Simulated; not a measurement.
# Cr4Si2Mg2S8, a composed functional: a self-consistent calculation at fixed positions

Program: an electronic-structure code (development build), plane waves with its own PAW datasets. The cell is a known structure type with other elements put in, at an estimated volume. It was generated, and needn't be a real material.

## Input

Lengths are in Å, energies in eV and positions fractional. Keys for the starting density, mixing and convergence are left out.

```yaml
crystal:
  lattice:
    - [7.48501511, 0.0, 0.0]
    - [0.0, 6.38151165, 0.0]
    - [0.0, 0.0, 6.11528613]
  atoms:
    - { symbol: Cr, position: [0.25258, 0.17753, 0.4935] }
    - { symbol: Cr, position: [0.24742, 0.82247, 0.9935] }
    - { symbol: Cr, position: [0.74742, 0.17753, 0.4935] }
    - { symbol: Cr, position: [0.75258, 0.82247, 0.9935] }
    - { symbol: Si, position: [0.0, 0.3227, 0.0001] }
    - { symbol: Si, position: [0.5, 0.6773, 0.5001] }
    - { symbol: Mg, position: [0.0, 0.6544, 0.5008] }
    - { symbol: Mg, position: [0.5, 0.3456, 0.0008] }
    - { symbol: S, position: [0.2286, 0.1643, 0.121] }
    - { symbol: S, position: [0.2714, 0.8357, 0.621] }
    - { symbol: S, position: [0.7714, 0.1643, 0.121] }
    - { symbol: S, position: [0.7286, 0.8357, 0.621] }
    - { symbol: S, position: [0.0, 0.3083, 0.6574] }
    - { symbol: S, position: [0.5, 0.6917, 0.1574] }
    - { symbol: S, position: [0.0, 0.6368, 0.1078] }
    - { symbol: S, position: [0.5, 0.3632, 0.6078] }
kpoints:
  mp_grid: { grid: [3, 3, 3], shift: [0.0, 0.5, 0.0] }
magnetization:
  spin_polarized: false
scf:
  occupations: { method: fermi_dirac }
  lower_state_search: "off"
hamiltonian:
  pseudopotentials: { kind: paw }
  xc: { exchange: { rpbe: 0.26, b88: 0.74 }, correlation: lda }
basis:
  ecutwfc: 420
```

## Result

- Free energy: -26200.1124 eV per cell, -1637.5070 eV per atom (its zero depends on the PAW datasets)
- Energy extrapolated to zero smearing: -26199.7726 eV per cell
- Valence electrons: 132
- k-points at the start of the run: 8
- Spin: not polarised

Electrons near each atom are the smooth valence density's integral over a sphere (radii in Å: Cr 1.40, Si 1.40, Mg 1.40, S 1.32). The spheres may overlap, only waves up to 11 Å⁻¹ are summed, and the values aren't ionic charges.

| Atom | Electrons |
|---|---|
| Cr 1 | 13.58 |
| Cr 2 | 13.58 |
| Cr 3 | 13.58 |
| Cr 4 | 13.58 |
| Si 5 | 4.24 |
| Si 6 | 4.24 |
| Mg 7 | 9.13 |
| Mg 8 | 9.13 |
| S 9 | 5.72 |
| S 10 | 5.72 |
| S 11 | 5.72 |
| S 12 | 5.72 |
| S 13 | 5.76 |
| S 14 | 5.76 |
| S 15 | 5.74 |
| S 16 | 5.74 |

Long-wave Fourier components of the smooth valence density, as its integral over the cell times exp(-iG·r), in electrons:

| h k l | d, Å | Re | Im |
|---|---|---|---|
| 0 1 0 | 6.381 | 9.69 | 0.00 |
| 1 1 0 | 4.856 | 0.00 | 6.65 |
| 1 -1 0 | 4.856 | 0.00 | -6.65 |
| 1 0 1 | 4.736 | -7.58 | 0.33 |
| 1 0 -1 | 4.736 | -7.58 | -0.33 |
| 0 1 1 | 4.415 | -1.17 | 22.7 |
| 0 1 -1 | 4.415 | 1.17 | 22.7 |
| 1 1 1 | 3.803 | 6.08 | 0.06 |
| 1 1 -1 | 3.803 | 6.08 | -0.06 |
| 1 -1 1 | 3.803 | 6.08 | 0.06 |
| 1 -1 -1 | 3.803 | 6.08 | -0.06 |
| 2 0 0 | 3.743 | -23.6 | 0.00 |
| 2 1 0 | 3.228 | -38.8 | 0.00 |
| 2 -1 0 | 3.228 | -38.8 | 0.00 |

This state isn't known to be the ground state.
